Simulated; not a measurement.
# Y2Ag2O8, r2SCAN: a self-consistent calculation at fixed positions

Program: an electronic-structure code (development build), plane waves with its own PAW datasets. The cell is a known structure type with other elements put in, at an estimated volume. It was generated, and needn't be a real material.

## Input

Lengths are in Å, energies in eV and positions fractional. Keys for the starting density, mixing and convergence are left out.

```yaml
crystal:
  lattice:
    - [-3.413993, 3.413993, 3.106288]
    - [3.413993, -3.413993, 3.106288]
    - [3.413993, 3.413993, -3.106288]
  atoms:
    - { symbol: "Y", position: [0.0, 0.0, 0.0] }
    - { symbol: "Y", position: [0.75, 0.25, 0.5] }
    - { symbol: Ag, position: [0.5, 0.5, 0.0] }
    - { symbol: Ag, position: [0.25, 0.75, 0.5] }
    - { symbol: O, position: [0.477, 0.301, 0.176] }
    - { symbol: O, position: [0.051, 0.375, 0.324] }
    - { symbol: O, position: [0.125, 0.301, 0.824] }
    - { symbol: O, position: [0.051, 0.727, 0.676] }
    - { symbol: O, position: [0.273, 0.949, 0.324] }
    - { symbol: O, position: [0.699, 0.523, 0.824] }
    - { symbol: O, position: [0.625, 0.949, 0.676] }
    - { symbol: O, position: [0.699, 0.875, 0.176] }
kpoints:
  mp_grid: { grid: [4, 4, 4], shift: [0.0, 0.0, 0.0] }
magnetization:
  spin_polarized: false
scf:
  occupations: { method: cold, width: 0.0645 }
  lower_state_search: "off"
hamiltonian:
  pseudopotentials: { kind: paw }
  xc: r2scan
basis:
  ecutwfc: 500
```

## Result

- Free energy: -27462.7510 eV per cell, -2288.5626 eV per atom (its zero depends on the PAW datasets)
- Energy extrapolated to zero smearing: -27462.7507 eV per cell
- Valence electrons: 108
- k-points at the start of the run: 13
- Spin: not polarised

Electrons near each atom are the smooth valence density's integral over a sphere (radii in Å: Y 1.40, Ag 1.40, O 0.95). The spheres may overlap, only waves up to 11 Å⁻¹ are summed, and the values aren't ionic charges.

| Atom | Electrons |
|---|---|
| Y 1 | 9.28 |
| Y 2 | 9.28 |
| Ag 3 | 20.46 |
| Ag 4 | 20.46 |
| O 5 | 5.85 |
| O 6 | 5.85 |
| O 7 | 5.85 |
| O 8 | 5.85 |
| O 9 | 5.85 |
| O 10 | 5.85 |
| O 11 | 5.85 |
| O 12 | 5.85 |

Long-wave Fourier components of the smooth valence density, as its integral over the cell times exp(-iG·r), in electrons:

| h k l | d, Å | Re | Im |
|---|---|---|---|
| 0 1 0 | 4.595 | -7.03 | 7.03 |
| 0 1 -1 | 4.595 | -7.03 | -7.03 |
| 1 0 0 | 4.595 | -7.03 | -7.03 |
| 1 0 -1 | 4.595 | -7.03 | 7.03 |
| 1 -1 1 | 3.414 | 46.5 | 0.00 |
| 1 -1 -1 | 3.414 | 46.5 | 0.00 |
| 0 1 1 | 2.740 | -14.7 | -14.7 |
| 0 1 -2 | 2.740 | -14.7 | 14.7 |
| 1 0 1 | 2.740 | -14.7 | 14.7 |
| 1 0 -2 | 2.740 | -14.7 | -14.7 |
| 1 -2 0 | 2.740 | -14.7 | 14.7 |
| 1 -2 1 | 2.740 | -14.7 | -14.7 |
| 2 -1 0 | 2.740 | -14.7 | 14.7 |
| 2 -1 -1 | 2.740 | -14.7 | -14.7 |

This state isn't known to be the ground state.
